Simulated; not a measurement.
# BiAgK2Br6, PBE: a self-consistent calculation at fixed positions

Program: an electronic-structure code (development build), plane waves with its own PAW datasets. The cell is a known structure type with other elements put in, then strained and with its atoms displaced. It was generated, and needn't be a real material.

## Input

Lengths are in Å, energies in eV and positions fractional. Keys for the starting density, mixing and convergence are left out.

```yaml
crystal:
  lattice:
    - [0.031777, 5.380304, 5.428523]
    - [5.345349, 0.033841, 5.426458]
    - [5.41352, 5.44641, -0.034329]
  atoms:
    - { symbol: Bi, position: [0.995336, 0.021798, 0.973219] }
    - { symbol: Ag, position: [0.484677, 0.491722, 0.49469] }
    - { symbol: K, position: [0.242754, 0.195853, 0.266202] }
    - { symbol: K, position: [0.752692, 0.748443, 0.727291] }
    - { symbol: Br, position: [0.256202, 0.730708, 0.24918] }
    - { symbol: Br, position: [0.217241, 0.737991, 0.74738] }
    - { symbol: Br, position: [0.730368, 0.219374, 0.751995] }
    - { symbol: Br, position: [0.769054, 0.253399, 0.267677] }
    - { symbol: Br, position: [0.218971, 0.245495, 0.734734] }
    - { symbol: Br, position: [0.733021, 0.722236, 0.265522] }
kpoints:
  mp_grid: { grid: [3, 3, 3], shift: [0.5, 0.0, 0.5] }
magnetization:
  spin_polarized: false
scf:
  occupations: { method: fermi_dirac }
  lower_state_search: "off"
hamiltonian:
  pseudopotentials: { kind: paw }
  xc: pbe
basis:
  ecutwfc: 420
```

## Result

- Free energy: -39770.8487 eV per cell, -3977.0849 eV per atom (its zero depends on the PAW datasets)
- Energy extrapolated to zero smearing: -39770.8485 eV per cell
- Valence electrons: 94
- k-points at the start of the run: 14
- Spin: not polarised

Electrons near each atom are the smooth valence density's integral over a sphere (radii in Å: Bi 1.40, Ag 1.40, K 1.40, Br 1.40). The spheres may overlap, only waves up to 11 Å⁻¹ are summed, and the values aren't ionic charges.

| Atom | Electrons |
|---|---|
| Bi 1 | 12.81 |
| Ag 2 | 18.14 |
| K 3 | 7.78 |
| K 4 | 7.77 |
| Br 5 | 6.14 |
| Br 6 | 6.13 |
| Br 7 | 6.15 |
| Br 8 | 6.16 |
| Br 9 | 6.23 |
| Br 10 | 6.12 |

Long-wave Fourier components of the smooth valence density, as its integral over the cell times exp(-iG·r), in electrons:

| h k l | d, Å | Re | Im |
|---|---|---|---|
| 0 0 1 | 6.302 | -8.35 | 1.30 |
| 1 1 1 | 6.249 | -9.07 | -2.57 |
| 1 0 0 | 6.199 | -2.61 | -1.05 |
| 0 1 0 | 6.196 | -3.26 | -1.99 |
| 1 1 0 | 5.444 | 25.0 | -1.28 |
| 1 0 1 | 5.396 | 24.0 | 5.07 |
| 0 1 1 | 5.363 | 24.8 | 1.93 |
| 0 1 -1 | 3.844 | 27.2 | -2.40 |
| 1 1 2 | 3.839 | 27.3 | 8.67 |
| 1 0 -1 | 3.833 | 27.9 | -2.10 |
| 2 1 1 | 3.821 | 27.3 | 2.91 |
| 1 2 1 | 3.808 | 26.6 | 6.56 |
| 1 -1 0 | 3.769 | 27.5 | 1.54 |
| 1 1 -1 | 3.293 | 0.91 | -2.81 |

This state isn't known to be the ground state.
